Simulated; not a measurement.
# Ru8Gd4, PBE: a self-consistent calculation at fixed positions

Program: an electronic-structure code (development build), plane waves with its own PAW datasets. The cell is a slab in vacuum. It was generated, and needn't be a real material.

## Input

Lengths are in Å, energies in eV and positions fractional. Keys for the starting density, mixing and convergence are left out.

```yaml
crystal:
  lattice:
    - [9.236792, 0.0, 0.0]
    - [-4.680747, -9.260589, 0.0]
    - [0.0, 0.0, 14.699713]
  atoms:
    - { symbol: Ru, position: [0.30737, 0.938275, 0.098305] }
    - { symbol: Ru, position: [0.095773, 0.472424, 0.021218] }
    - { symbol: Ru, position: [0.551361, 0.238093, 0.065163] }
    - { symbol: Ru, position: [0.360431, 0.705023, 0.070943] }
    - { symbol: Ru, position: [0.049324, 0.238319, 0.086948] }
    - { symbol: Ru, position: [0.057376, 0.658586, 0.154569] }
    - { symbol: Ru, position: [0.254261, 0.185278, 0.157342] }
    - { symbol: Ru, position: [0.602651, 0.669119, 0.15993] }
    - { symbol: Gd, position: [0.673494, 0.015392, 0.122733] }
    - { symbol: Gd, position: [0.771854, 0.548546, 0.050606] }
    - { symbol: Gd, position: [0.358312, 0.427243, 0.027424] }
    - { symbol: Gd, position: [0.965022, 0.881679, 0.102875] }
kpoints:
  mp_grid: { grid: [3, 2, 1], shift: [0.0, 0.0, 0.0] }
magnetization:
  spin_polarized: false
scf:
  occupations: { method: fermi_dirac }
  lower_state_search: "off"
hamiltonian:
  pseudopotentials: { kind: paw }
  xc: pbe
basis:
  ecutwfc: 420
```

## Result

- Free energy: -84308.9185 eV per cell, -7025.7432 eV per atom (its zero depends on the PAW datasets)
- Energy extrapolated to zero smearing: -84306.9922 eV per cell
- Valence electrons: 200
- k-points at the start of the run: 4
- Spin: not polarised

Electrons near each atom are the smooth valence density's integral over a sphere (radii in Å: Ru 1.40, Gd 1.40). The spheres may overlap, only waves up to 11 Å⁻¹ are summed, and the values aren't ionic charges.

| Atom | Electrons |
|---|---|
| Ru 1 | 14.73 |
| Ru 2 | 14.95 |
| Ru 3 | 14.75 |
| Ru 4 | 14.79 |
| Ru 5 | 15.01 |
| Ru 6 | 14.80 |
| Ru 7 | 14.85 |
| Ru 8 | 14.79 |
| Gd 9 | 15.75 |
| Gd 10 | 15.93 |
| Gd 11 | 15.97 |
| Gd 12 | 15.86 |

Long-wave Fourier components of the smooth valence density, as its integral over the cell times exp(-iG·r), in electrons:

| h k l | d, Å | Re | Im |
|---|---|---|---|
| 0 0 1 | 14.700 | 156 | -103 |
| 0 1 0 | 9.261 | -14.5 | 6.79 |
| 1 -1 0 | 8.288 | 8.57 | -0.91 |
| 1 0 0 | 8.244 | -0.54 | -23.5 |
| 0 1 1 | 7.835 | -6.95 | -7.90 |
| 0 1 -1 | 7.835 | -29.3 | 8.67 |
| 0 0 2 | 7.350 | 60.6 | -140 |
| 1 -1 1 | 7.220 | -1.52 | -6.97 |
| 1 -1 -1 | 7.220 | 7.69 | 9.57 |
| 1 0 1 | 7.190 | -9.60 | -20.1 |
| 1 0 -1 | 7.190 | 7.54 | -18.9 |
| 0 1 2 | 5.757 | -16.2 | -23.5 |
| 0 1 -2 | 5.757 | -38.8 | -0.95 |
| 1 -1 2 | 5.499 | -12.0 | -0.94 |

This state isn't known to be the ground state.
